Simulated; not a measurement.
# ITmO4Bi2, PBE: a self-consistent calculation at fixed positions

Program: an electronic-structure code (development build), plane waves with its own PAW datasets. The cell is strained, with displaced atoms. It was generated, and needn't be a real material.

## Input

Lengths are in Å, energies in eV and positions fractional. Keys for the starting density, mixing and convergence are left out.

```yaml
crystal:
  lattice:
    - [3.824607, -0.014799, -0.007336]
    - [-0.014799, 3.822372, 0.027706]
    - [-0.018049, 0.068165, 9.368258]
  atoms:
    - { symbol: I, position: [0.005329, 0.967198, 0.50271] }
    - { symbol: Tm, position: [0.035508, 0.963157, 0.972628] }
    - { symbol: O, position: [0.545892, 0.997613, 0.855586] }
    - { symbol: O, position: [0.959465, 0.49787, 0.856804] }
    - { symbol: O, position: [0.55137, 0.980475, 0.139848] }
    - { symbol: O, position: [0.995699, 0.503884, 0.14785] }
    - { symbol: Bi, position: [0.486274, 0.485884, 0.764305] }
    - { symbol: Bi, position: [0.483543, 0.515382, 0.26212] }
kpoints:
  mp_grid: { grid: [5, 5, 2], shift: [0.0, 0.0, 0.0] }
magnetization:
  spin_polarized: false
scf:
  occupations: { method: fermi_dirac, width: 0.0782 }
  lower_state_search: "off"
hamiltonian:
  pseudopotentials: { kind: paw }
  xc: pbe
basis:
  ecutwfc: 420
```

## Result

- Free energy: -47488.4232 eV per cell, -5936.0529 eV per atom (its zero depends on the PAW datasets)
- Energy extrapolated to zero smearing: -47488.2529 eV per cell
- Valence electrons: 94
- k-points at the start of the run: 26
- Spin: not polarised

Electrons near each atom are the smooth valence density's integral over a sphere (radii in Å: I 1.40, Tm 1.40, O 0.95, Bi 1.40). The spheres may overlap, only waves up to 11 Å⁻¹ are summed, and the values aren't ionic charges.

| Atom | Electrons |
|---|---|
| I 1 | 15.14 |
| Tm 2 | 21.12 |
| O 3 | 5.85 |
| O 4 | 5.86 |
| O 5 | 5.66 |
| O 6 | 5.67 |
| Bi 7 | 13.11 |
| Bi 8 | 12.83 |

Long-wave Fourier components of the smooth valence density, as its integral over the cell times exp(-iG·r), in electrons:

| h k l | d, Å | Re | Im |
|---|---|---|---|
| 0 0 1 | 9.367 | 20.1 | 3.91 |
| 0 0 2 | 4.684 | 4.67 | 9.51 |
| 1 0 0 | 3.825 | 10.5 | -1.69 |
| 0 1 0 | 3.822 | 9.85 | 7.38 |
| 0 1 1 | 3.557 | 6.82 | 5.11 |
| 1 0 -1 | 3.545 | 5.23 | -3.32 |
| 1 0 1 | 3.536 | 4.77 | 2.09 |
| 0 1 -1 | 3.521 | 3.86 | -1.40 |
| 0 0 3 | 3.123 | -13.5 | 8.54 |
| 0 1 2 | 2.982 | 39.5 | 7.41 |
| 1 0 -2 | 2.968 | 38.7 | -5.16 |
| 1 0 2 | 2.957 | 39.6 | -0.81 |
| 0 1 -2 | 2.940 | 40.0 | 3.06 |
| 1 -1 0 | 2.714 | 20.0 | -5.45 |

This state isn't known to be the ground state.
